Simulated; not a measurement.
# Y6Sb6Ni6, PBE: a self-consistent calculation at fixed positions

Program: an electronic-structure code (development build), plane waves with its own PAW datasets. The cell is a slab in vacuum. It was generated, and needn't be a real material.

## Input

Lengths are in Å, energies in eV and positions fractional. Keys for the starting density, mixing and convergence are left out.

```yaml
crystal:
  lattice:
    - [4.575148, 0.0, 0.0]
    - [-2.227224, 3.924939, 0.0]
    - [0.0, 0.0, 33.064713]
  atoms:
    - { symbol: "Y", position: [0.669075, 0.424662, 0.036118] }
    - { symbol: "Y", position: [0.022164, 0.054086, 0.158669] }
    - { symbol: "Y", position: [0.395954, 0.797744, 0.271002] }
    - { symbol: "Y", position: [0.717511, 0.44837, 0.385713] }
    - { symbol: "Y", position: [0.176329, 0.212342, 0.502299] }
    - { symbol: "Y", position: [0.430343, 0.845764, 0.614603] }
    - { symbol: Sb, position: [0.306871, 0.70907, 0.093105] }
    - { symbol: Sb, position: [0.724158, 0.449223, 0.214743] }
    - { symbol: Sb, position: [0.998091, 0.113958, 0.331411] }
    - { symbol: Sb, position: [0.419731, 0.772909, 0.442671] }
    - { symbol: Sb, position: [0.787334, 0.52958, 0.551475] }
    - { symbol: Sb, position: [0.06938, 0.203193, 0.668232] }
    - { symbol: Ni, position: [0.272355, 0.758335, 0.012109] }
    - { symbol: Ni, position: [0.686318, 0.386333, 0.122312] }
    - { symbol: Ni, position: [0.057595, 0.151796, 0.240636] }
    - { symbol: Ni, position: [0.406272, 0.788353, 0.355148] }
    - { symbol: Ni, position: [0.73777, 0.451394, 0.471272] }
    - { symbol: Ni, position: [0.175359, 0.140045, 0.583872] }
kpoints:
  mp_grid: { grid: [5, 5, 1], shift: [0.5, 0.0, 0.0] }
magnetization:
  spin_polarized: false
scf:
  occupations: { method: fermi_dirac }
  lower_state_search: "off"
hamiltonian:
  pseudopotentials: { kind: paw }
  xc: pbe
basis:
  ecutwfc: 420
```

## Result

- Free energy: -97046.7224 eV per cell, -5391.4846 eV per atom (its zero depends on the PAW datasets)
- Energy extrapolated to zero smearing: -97046.5726 eV per cell
- Valence electrons: 264
- k-points at the start of the run: 13
- Spin: not polarised

Electrons near each atom are the smooth valence density's integral over a sphere (radii in Å: Y 1.40, Sb 1.40, Ni 1.38). The spheres may overlap, only waves up to 11 Å⁻¹ are summed, and the values aren't ionic charges.

| Atom | Electrons |
|---|---|
| Y 1 | 8.89 |
| Y 2 | 8.88 |
| Y 3 | 8.92 |
| Y 4 | 8.95 |
| Y 5 | 9.05 |
| Y 6 | 8.94 |
| Sb 7 | 13.16 |
| Sb 8 | 13.21 |
| Sb 9 | 13.23 |
| Sb 10 | 13.20 |
| Sb 11 | 13.27 |
| Sb 12 | 13.02 |
| Ni 13 | 17.42 |
| Ni 14 | 17.54 |
| Ni 15 | 17.65 |
| Ni 16 | 17.70 |
| Ni 17 | 17.71 |
| Ni 18 | 17.73 |

Long-wave Fourier components of the smooth valence density, as its integral over the cell times exp(-iG·r), in electrons:

| h k l | d, Å | Re | Im |
|---|---|---|---|
| 0 0 1 | 33.065 | -51.6 | -85.7 |
| 0 0 2 | 16.532 | 29.9 | -45.4 |
| 0 0 3 | 11.022 | 8.65 | 0.10 |
| 0 0 4 | 8.266 | -4.21 | -18.6 |
| 0 0 5 | 6.613 | 10.7 | -14.5 |
| 0 0 6 | 5.511 | 4.55 | -2.96 |
| 0 0 7 | 4.723 | -2.34 | -1.10 |
| 0 0 8 | 4.133 | 29.4 | 40.0 |
| 1 0 0 | 3.979 | 0.88 | -13.4 |
| 1 0 1 | 3.951 | 6.84 | 4.84 |
| 1 0 -1 | 3.951 | -18.4 | -11.3 |
| 1 -1 0 | 3.926 | -7.90 | -7.28 |
| 0 1 0 | 3.925 | -12.4 | -8.52 |
| 1 -1 1 | 3.899 | -24.5 | 8.03 |

This state isn't known to be the ground state.
